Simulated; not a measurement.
# BiTa3, PBE: a self-consistent calculation at fixed positions

Program: an electronic-structure code (development build), plane waves with its own PAW datasets. The cell is a known structure type with other elements put in, at an estimated volume. It was generated, and needn't be a real material.

## Input

Lengths are in Å, energies in eV and positions fractional. Keys for the starting density, mixing and convergence are left out.

```yaml
crystal:
  lattice:
    - [4.426045, 0.0, 0.0]
    - [0.0, 4.426045, 0.0]
    - [0.0, 0.0, 4.426045]
  atoms:
    - { symbol: Bi, position: [0.0, 0.0, 0.0] }
    - { symbol: Ta, position: [0.0, 0.5, 0.5] }
    - { symbol: Ta, position: [0.5, 0.0, 0.5] }
    - { symbol: Ta, position: [0.5, 0.5, 0.0] }
kpoints:
  mp_grid: { grid: [4, 4, 4], shift: [0.5, 0.5, 0.5] }
magnetization:
  spin_polarized: false
scf:
  occupations: { method: fermi_dirac }
  lower_state_search: "off"
hamiltonian:
  pseudopotentials: { kind: paw }
  xc: pbe
basis:
  ecutwfc: 420
```

## Result

- Free energy: -42191.5574 eV per cell, -10547.8893 eV per atom (its zero depends on the PAW datasets)
- Energy extrapolated to zero smearing: -42191.5215 eV per cell
- Valence electrons: 54
- k-points at the start of the run: 4
- Spin: not polarised

Electrons near each atom are the smooth valence density's integral over a sphere (radii in Å: Bi 1.40, Ta 1.40). The spheres may overlap, only waves up to 11 Å⁻¹ are summed, and the values aren't ionic charges.

| Atom | Electrons |
|---|---|
| Bi 1 | 12.98 |
| Ta 2 | 11.02 |
| Ta 3 | 11.02 |
| Ta 4 | 11.02 |

Long-wave Fourier components of the smooth valence density, as its integral over the cell times exp(-iG·r), in electrons:

| h k l | d, Å | Re | Im |
|---|---|---|---|
| 0 0 1 | 4.426 | 1.49 | 0.00 |
| 0 1 0 | 4.426 | 1.49 | 0.00 |
| 1 0 0 | 4.426 | 1.49 | 0.00 |
| 0 1 1 | 3.130 | 1.45 | 0.00 |
| 0 1 -1 | 3.130 | 1.45 | 0.00 |
| 1 0 1 | 3.130 | 1.45 | 0.00 |
| 1 0 -1 | 3.130 | 1.45 | 0.00 |
| 1 1 0 | 3.130 | 1.45 | 0.00 |
| 1 -1 0 | 3.130 | 1.45 | 0.00 |
| 1 1 1 | 2.555 | 22.2 | 0.00 |
| 1 1 -1 | 2.555 | 22.2 | 0.00 |
| 1 -1 1 | 2.555 | 22.2 | 0.00 |
| 1 -1 -1 | 2.555 | 22.2 | 0.00 |
| 0 0 2 | 2.213 | 17.6 | 0.00 |

This state isn't known to be the ground state.
